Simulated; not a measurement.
# Mg2Sn2Ni4, PBE with spin-orbit coupling: a self-consistent calculation at fixed positions

Program: an electronic-structure code (development build), plane waves with its own PAW datasets. The cell is strained, with displaced atoms. It was generated, and needn't be a real material.

## Input

Lengths are in Å, energies in eV and positions fractional. Keys for the starting density, mixing and convergence are left out.

```yaml
crystal:
  lattice:
    - [-3.081523, -0.003021, 3.094621]
    - [3.075243, -0.00979, 3.088341]
    - [-0.00677, 6.195485, -0.012811]
  atoms:
    - { symbol: Mg, position: [0.988449, 0.991674, 0.503649] }
    - { symbol: Mg, position: [0.607132, 0.492024, 0.964978] }
    - { symbol: Sn, position: [0.044894, 0.927827, 0.986747] }
    - { symbol: Sn, position: [0.408786, 0.499336, 0.537804] }
    - { symbol: Ni, position: [0.928196, 0.532883, 0.227688] }
    - { symbol: Ni, position: [0.478273, 0.117191, 0.742591] }
    - { symbol: Ni, position: [0.906343, 0.497298, 0.720268] }
    - { symbol: Ni, position: [0.467464, 0.059758, 0.185318] }
kpoints:
  mp_grid: { grid: [4, 4, 3], shift: [0.5, 0.0, 0.0] }
magnetization:
  noncollinear: true
  spin_orbit: true
scf:
  occupations: { method: fermi_dirac, width: 0.0386 }
hamiltonian:
  pseudopotentials: { kind: paw_fr }
  xc: pbe
basis:
  ecutwfc: 420
```

## Result

- Free energy: -39257.5382 eV per cell, -4907.1923 eV per atom (its zero depends on the PAW datasets)
- Energy extrapolated to zero smearing: -39257.5214 eV per cell
- Valence electrons: 120
- k-points at the start of the run: 24
- Spin: spinor wavefunctions, with every site's spin moment under 0.01 μB

Electrons near each atom are the smooth valence density's integral over a sphere (radii in Å: Mg 1.40, Sn 1.40, Ni 1.38). The spheres may overlap, only waves up to 11 Å⁻¹ are summed, and the values aren't ionic charges.

| Atom | Electrons |
|---|---|
| Mg 1 | 9.24 |
| Mg 2 | 10.14 |
| Sn 3 | 12.62 |
| Sn 4 | 12.73 |
| Ni 5 | 17.72 |
| Ni 6 | 18.16 |
| Ni 7 | 18.13 |
| Ni 8 | 17.65 |

Long-wave Fourier components of the smooth valence density, as its integral over the cell times exp(-iG·r), in electrons:

| h k l | d, Å | Re | Im |
|---|---|---|---|
| 0 0 1 | 6.195 | 5.19 | 7.24 |
| 1 0 0 | 4.367 | -0.72 | 7.35 |
| 0 1 0 | 4.358 | -5.96 | -8.76 |
| 0 1 -1 | 3.572 | -0.05 | 7.00 |
| 1 0 -1 | 3.572 | -0.26 | 9.42 |
| 1 0 1 | 3.567 | -4.48 | 0.11 |
| 0 1 1 | 3.557 | 15.9 | -2.79 |
| 0 0 2 | 3.098 | -20.1 | -20.1 |
| 1 1 0 | 3.091 | -21.7 | 1.64 |
| 1 -1 0 | 3.078 | -17.2 | -40.1 |
| 1 1 -1 | 2.771 | -3.11 | -12.6 |
| 1 1 1 | 2.762 | -5.93 | 0.50 |
| 1 -1 1 | 2.759 | -2.78 | -11.5 |
| 1 -1 -1 | 2.754 | -8.76 | -20.1 |

This state isn't known to be the ground state.
